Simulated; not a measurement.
# La2S2Li2H2, PBEsol: a self-consistent calculation at fixed positions

Program: an electronic-structure code (development build), plane waves with its own PAW datasets. The cell is a known structure type with other elements put in, at an estimated volume. It was generated, and needn't be a real material.

## Input

Lengths are in Å, energies in eV and positions fractional. Keys for the starting density, mixing and convergence are left out.

```yaml
crystal:
  lattice:
    - [3.964538, 0.0, 0.0]
    - [0.0, 3.964538, 0.0]
    - [0.0, 0.0, 8.834671]
  atoms:
    - { symbol: La, position: [0.25, 0.25, 0.13612] }
    - { symbol: La, position: [0.75, 0.75, 0.86388] }
    - { symbol: S, position: [0.25, 0.25, 0.69432] }
    - { symbol: S, position: [0.75, 0.75, 0.30568] }
    - { symbol: Li, position: [0.75, 0.25, 0.0] }
    - { symbol: Li, position: [0.25, 0.75, 0.0] }
    - { symbol: H, position: [0.75, 0.25, 0.5] }
    - { symbol: H, position: [0.25, 0.75, 0.5] }
kpoints:
  mp_grid: { grid: [5, 5, 2], shift: [0.0, 0.0, 0.0] }
magnetization:
  spin_polarized: false
scf:
  occupations: { method: methfessel_paxton, width: 0.0274 }
  lower_state_search: "off"
hamiltonian:
  pseudopotentials: { kind: paw }
  xc: pbesol
basis:
  ecutwfc: 420
```

## Result

- Free energy: -14520.8861 eV per cell, -1815.1108 eV per atom (its zero depends on the PAW datasets)
- Energy extrapolated to zero smearing: -14520.8859 eV per cell
- Valence electrons: 42
- k-points at the start of the run: 12
- Spin: not polarised

Electrons near each atom are the smooth valence density's integral over a sphere (radii in Å: La 1.40, S 1.32, Li 1.40, H 0.66). The spheres may overlap, only waves up to 11 Å⁻¹ are summed, and the values aren't ionic charges.

| Atom | Electrons |
|---|---|
| La 1 | 8.54 |
| La 2 | 8.54 |
| S 3 | 4.99 |
| S 4 | 4.99 |
| Li 5 | 4.14 |
| Li 6 | 4.14 |
| H 7 | 0.41 |
| H 8 | 0.41 |

Long-wave Fourier components of the smooth valence density, as its integral over the cell times exp(-iG·r), in electrons:

| h k l | d, Å | Re | Im |
|---|---|---|---|
| 0 0 1 | 8.835 | 12.5 | 0.00 |
| 0 0 2 | 4.417 | -1.74 | 0.00 |
| 0 1 1 | 3.617 | -1.53 | 0.00 |
| 0 1 -1 | 3.617 | 1.53 | 0.00 |
| 1 0 1 | 3.617 | -1.53 | 0.00 |
| 1 0 -1 | 3.617 | 1.53 | 0.00 |
| 0 1 2 | 2.950 | -10.8 | 0.00 |
| 0 1 -2 | 2.950 | 10.8 | 0.00 |
| 1 0 2 | 2.950 | -10.8 | 0.00 |
| 1 0 -2 | 2.950 | 10.8 | 0.00 |
| 0 0 3 | 2.945 | 0.24 | 0.00 |
| 1 1 0 | 2.803 | -6.83 | 0.00 |
| 1 -1 0 | 2.803 | 6.83 | 0.00 |
| 1 1 1 | 2.672 | -0.51 | 0.00 |

This state isn't known to be the ground state.
